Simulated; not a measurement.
# O8Cl4Cd4Bi4Sn, r2SCAN: a self-consistent calculation at fixed positions

Program: an electronic-structure code (development build), plane waves with its own PAW datasets. The cell is a crystal's, with a point defect. It was generated, and needn't be a real material.

## Input

Lengths are in Å, energies in eV and positions fractional. Keys for the starting density, mixing and convergence are left out.

```yaml
crystal:
  lattice:
    - [7.575809, 4.116241, -0.005137]
    - [-0.043009, 8.311315, 0.01919]
    - [-1.224106, 0.020052, 5.966642]
  atoms:
    - { symbol: O, position: [0.857747, 0.21147, 0.499341] }
    - { symbol: O, position: [0.870385, 0.700057, 0.51307] }
    - { symbol: O, position: [0.133764, 0.304917, 0.490419] }
    - { symbol: O, position: [0.157661, 0.805983, 0.508351] }
    - { symbol: O, position: [0.422979, 0.390056, 0.553733] }
    - { symbol: O, position: [0.392714, 0.928128, 0.531589] }
    - { symbol: O, position: [0.609848, 0.067767, 0.450665] }
    - { symbol: O, position: [0.597808, 0.590061, 0.430644] }
    - { symbol: Cl, position: [0.817416, 0.495756, 0.042941] }
    - { symbol: Cl, position: [0.846213, 0.951462, 0.034206] }
    - { symbol: Cl, position: [0.169555, 0.053313, 0.973335] }
    - { symbol: Cl, position: [0.191051, 0.532291, 0.947952] }
    - { symbol: Cd, position: [0.913694, 0.426246, 0.673422] }
    - { symbol: Cd, position: [0.915171, 0.914993, 0.645805] }
    - { symbol: Cd, position: [0.088576, 0.076695, 0.330362] }
    - { symbol: Cd, position: [0.076047, 0.597449, 0.314315] }
    - { symbol: Bi, position: [0.604421, 0.325989, 0.307498] }
    - { symbol: Bi, position: [0.587672, 0.819345, 0.298931] }
    - { symbol: Bi, position: [0.433131, 0.145754, 0.713189] }
    - { symbol: Bi, position: [0.396039, 0.675896, 0.665753] }
    - { symbol: Sn, position: [0.732177, 0.227563, 0.756242] }
kpoints:
  mp_grid: { grid: [3, 3, 3], shift: [0.0, 0.0, 0.5] }
magnetization:
  spin_polarized: false
scf:
  occupations: { method: gaussian, width: 0.0371 }
  lower_state_search: "off"
hamiltonian:
  pseudopotentials: { kind: paw }
  xc: r2scan
basis:
  ecutwfc: 500
```

## Result

- Free energy: -97635.6292 eV per cell, -4649.3157 eV per atom (its zero depends on the PAW datasets)
- Energy extrapolated to zero smearing: -97635.6264 eV per cell
- Valence electrons: 230
- k-points at the start of the run: 14
- Spin: not polarised

Electrons near each atom are the smooth valence density's integral over a sphere (radii in Å: O 0.95, Cl 1.28, Cd 1.40, Bi 1.40, Sn 1.40). The spheres may overlap, only waves up to 11 Å⁻¹ are summed, and the values aren't ionic charges.

| Atom | Electrons |
|---|---|
| O 1 | 5.83 |
| O 2 | 5.68 |
| O 3 | 5.59 |
| O 4 | 5.84 |
| O 5 | 5.69 |
| O 6 | 5.71 |
| O 7 | 5.69 |
| O 8 | 5.76 |
| Cl 9 | 6.25 |
| Cl 10 | 6.32 |
| Cl 11 | 6.27 |
| Cl 12 | 6.22 |
| Cd 13 | 18.72 |
| Cd 14 | 18.93 |
| Cd 15 | 18.75 |
| Cd 16 | 18.60 |
| Bi 17 | 12.91 |
| Bi 18 | 12.82 |
| Bi 19 | 12.72 |
| Bi 20 | 13.05 |
| Sn 21 | 12.65 |

Long-wave Fourier components of the smooth valence density, as its integral over the cell times exp(-iG·r), in electrons:

| h k l | d, Å | Re | Im |
|---|---|---|---|
| 1 0 0 | 7.439 | 25.8 | 14.4 |
| 0 1 0 | 7.284 | 4.12 | -7.36 |
| 1 1 0 | 7.227 | 12.1 | 2.34 |
| 0 0 1 | 5.964 | -72.0 | 8.53 |
| 1 0 -1 | 5.196 | 6.94 | 1.28 |
| 0 1 1 | 4.868 | 10.1 | -2.06 |
| 1 1 -1 | 4.830 | 1.20 | -6.58 |
| 1 1 1 | 4.400 | -10.3 | 8.41 |
| 0 1 -1 | 4.397 | -16.5 | -4.60 |
| 1 -1 0 | 4.276 | -13.5 | -5.98 |
| 1 0 1 | 4.252 | -13.4 | -3.96 |
| 2 1 0 | 4.242 | -5.91 | 8.06 |
| 1 2 0 | 4.155 | 4.90 | -9.30 |
| 1 -1 -1 | 3.810 | 2.03 | 14.3 |

This state isn't known to be the ground state.
